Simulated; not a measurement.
# Ba4S8Cd2, r2SCAN: a self-consistent calculation at fixed positions

Program: an electronic-structure code (development build), plane waves with its own PAW datasets. The cell is a known structure type with other elements put in, at an estimated volume. It was generated, and needn't be a real material.

## Input

Lengths are in Å, energies in eV and positions fractional. Keys for the starting density, mixing and convergence are left out.

```yaml
crystal:
  lattice:
    - [0.0, 5.627759, 5.627759]
    - [5.627759, 0.0, 5.627759]
    - [5.627759, 5.627759, 0.0]
  atoms:
    - { symbol: Ba, position: [0.625, 0.625, 0.625] }
    - { symbol: Ba, position: [0.125, 0.625, 0.625] }
    - { symbol: Ba, position: [0.625, 0.625, 0.125] }
    - { symbol: Ba, position: [0.625, 0.125, 0.625] }
    - { symbol: S, position: [0.3893, 0.3893, 0.3893] }
    - { symbol: S, position: [0.4179, 0.8607, 0.8607] }
    - { symbol: S, position: [0.3893, 0.3893, 0.8321] }
    - { symbol: S, position: [0.8607, 0.4179, 0.8607] }
    - { symbol: S, position: [0.8321, 0.3893, 0.3893] }
    - { symbol: S, position: [0.8607, 0.8607, 0.8607] }
    - { symbol: S, position: [0.3893, 0.8321, 0.3893] }
    - { symbol: S, position: [0.8607, 0.8607, 0.4179] }
    - { symbol: Cd, position: [0.0, 0.0, 0.0] }
    - { symbol: Cd, position: [0.25, 0.25, 0.25] }
kpoints:
  mp_grid: { grid: [3, 3, 3], shift: [0.0, 0.0, 0.0] }
magnetization:
  spin_polarized: false
scf:
  occupations: { method: cold, width: 0.1432 }
  lower_state_search: "off"
hamiltonian:
  pseudopotentials: { kind: paw }
  xc: r2scan
basis:
  ecutwfc: 500
```

## Result

- Free energy: -47644.4138 eV per cell, -3403.1724 eV per atom (its zero depends on the PAW datasets)
- Energy extrapolated to zero smearing: -47644.4178 eV per cell
- Valence electrons: 128
- k-points at the start of the run: 4
- Spin: not polarised

Electrons near each atom are the smooth valence density's integral over a sphere (radii in Å: Ba 1.40, S 1.32, Cd 1.40). The spheres may overlap, only waves up to 11 Å⁻¹ are summed, and the values aren't ionic charges.

| Atom | Electrons |
|---|---|
| Ba 1 | 7.75 |
| Ba 2 | 7.75 |
| Ba 3 | 7.75 |
| Ba 4 | 7.75 |
| S 5 | 5.43 |
| S 6 | 5.43 |
| S 7 | 5.43 |
| S 8 | 5.43 |
| S 9 | 5.43 |
| S 10 | 5.43 |
| S 11 | 5.43 |
| S 12 | 5.43 |
| Cd 13 | 18.50 |
| Cd 14 | 18.50 |

Long-wave Fourier components of the smooth valence density, as its integral over the cell times exp(-iG·r), in electrons:

| h k l | d, Å | Re | Im |
|---|---|---|---|
| 0 1 0 | 6.498 | 3.26 | -3.26 |
| 1 0 0 | 6.498 | 3.26 | -3.26 |
| 0 0 1 | 6.498 | 3.26 | -3.26 |
| 1 1 1 | 6.498 | 3.26 | 3.26 |
| 0 1 -1 | 3.979 | 32.1 | 0.00 |
| 1 0 -1 | 3.979 | 32.1 | 0.00 |
| 1 1 2 | 3.979 | 32.1 | 0.00 |
| 1 2 1 | 3.979 | 32.1 | 0.00 |
| 1 -1 0 | 3.979 | 32.1 | 0.00 |
| 2 1 1 | 3.979 | 32.1 | 0.00 |
| 0 2 1 | 3.394 | 19.6 | 19.6 |
| 1 2 0 | 3.394 | 19.6 | 19.6 |
| 1 -1 1 | 3.394 | 19.6 | -19.6 |
| 1 -1 -1 | 3.394 | 19.6 | 19.6 |

This state isn't known to be the ground state.
